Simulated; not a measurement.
# S4Ta2, revPBE: a self-consistent calculation at fixed positions

Program: an electronic-structure code (development build), plane waves with its own PAW datasets. The cell is a known structure type with other elements put in, at an estimated volume. It was generated, and needn't be a real material.

## Input

Lengths are in Å, energies in eV and positions fractional. Keys for the starting density, mixing and convergence are left out.

```yaml
crystal:
  lattice:
    - [3.667664, 0.0, 0.0]
    - [0.0, 3.667664, 0.0]
    - [0.0, 0.0, 7.482931]
  atoms:
    - { symbol: S, position: [0.0, 0.0, 0.0] }
    - { symbol: S, position: [0.5, 0.5, 0.0] }
    - { symbol: S, position: [0.5, 0.0, 0.63] }
    - { symbol: S, position: [0.0, 0.5, 0.37] }
    - { symbol: Ta, position: [0.5, 0.0, 0.27] }
    - { symbol: Ta, position: [0.0, 0.5, 0.73] }
kpoints:
  mp_grid: { grid: [5, 5, 3], shift: [0.0, 0.0, 0.5] }
magnetization:
  spin_polarized: false
scf:
  occupations: { method: fermi_dirac }
  lower_state_search: "off"
hamiltonian:
  pseudopotentials: { kind: paw }
  xc: revpbe
basis:
  ecutwfc: 420
```

## Result

- Free energy: -23501.2597 eV per cell, -3916.8766 eV per atom (its zero depends on the PAW datasets)
- Energy extrapolated to zero smearing: -23501.1526 eV per cell
- Valence electrons: 50
- k-points at the start of the run: 12
- Spin: not polarised

Electrons near each atom are the smooth valence density's integral over a sphere (radii in Å: S 1.32, Ta 1.40). The spheres may overlap, only waves up to 11 Å⁻¹ are summed, and the values aren't ionic charges.

| Atom | Electrons |
|---|---|
| S 1 | 5.43 |
| S 2 | 5.43 |
| S 3 | 5.44 |
| S 4 | 5.44 |
| Ta 5 | 10.98 |
| Ta 6 | 10.98 |

Long-wave Fourier components of the smooth valence density, as its integral over the cell times exp(-iG·r), in electrons:

| h k l | d, Å | Re | Im |
|---|---|---|---|
| 0 0 1 | 7.483 | 0.44 | 0.00 |
| 0 0 2 | 3.741 | -9.08 | 0.00 |
| 0 1 1 | 3.293 | 0.00 | -9.88 |
| 0 1 -1 | 3.293 | 0.00 | 9.88 |
| 1 0 1 | 3.293 | 0.00 | 9.88 |
| 1 0 -1 | 3.293 | 0.00 | -9.88 |
| 0 1 2 | 2.619 | 0.00 | -1.34 |
| 0 1 -2 | 2.619 | 0.00 | 1.34 |
| 1 0 2 | 2.619 | 0.00 | 1.34 |
| 1 0 -2 | 2.619 | 0.00 | -1.34 |
| 1 1 0 | 2.593 | -10.8 | 0.00 |
| 1 -1 0 | 2.593 | -10.8 | 0.00 |
| 0 0 3 | 2.494 | 9.87 | 0.00 |
| 1 1 1 | 2.450 | 6.94 | 0.00 |

This state isn't known to be the ground state.
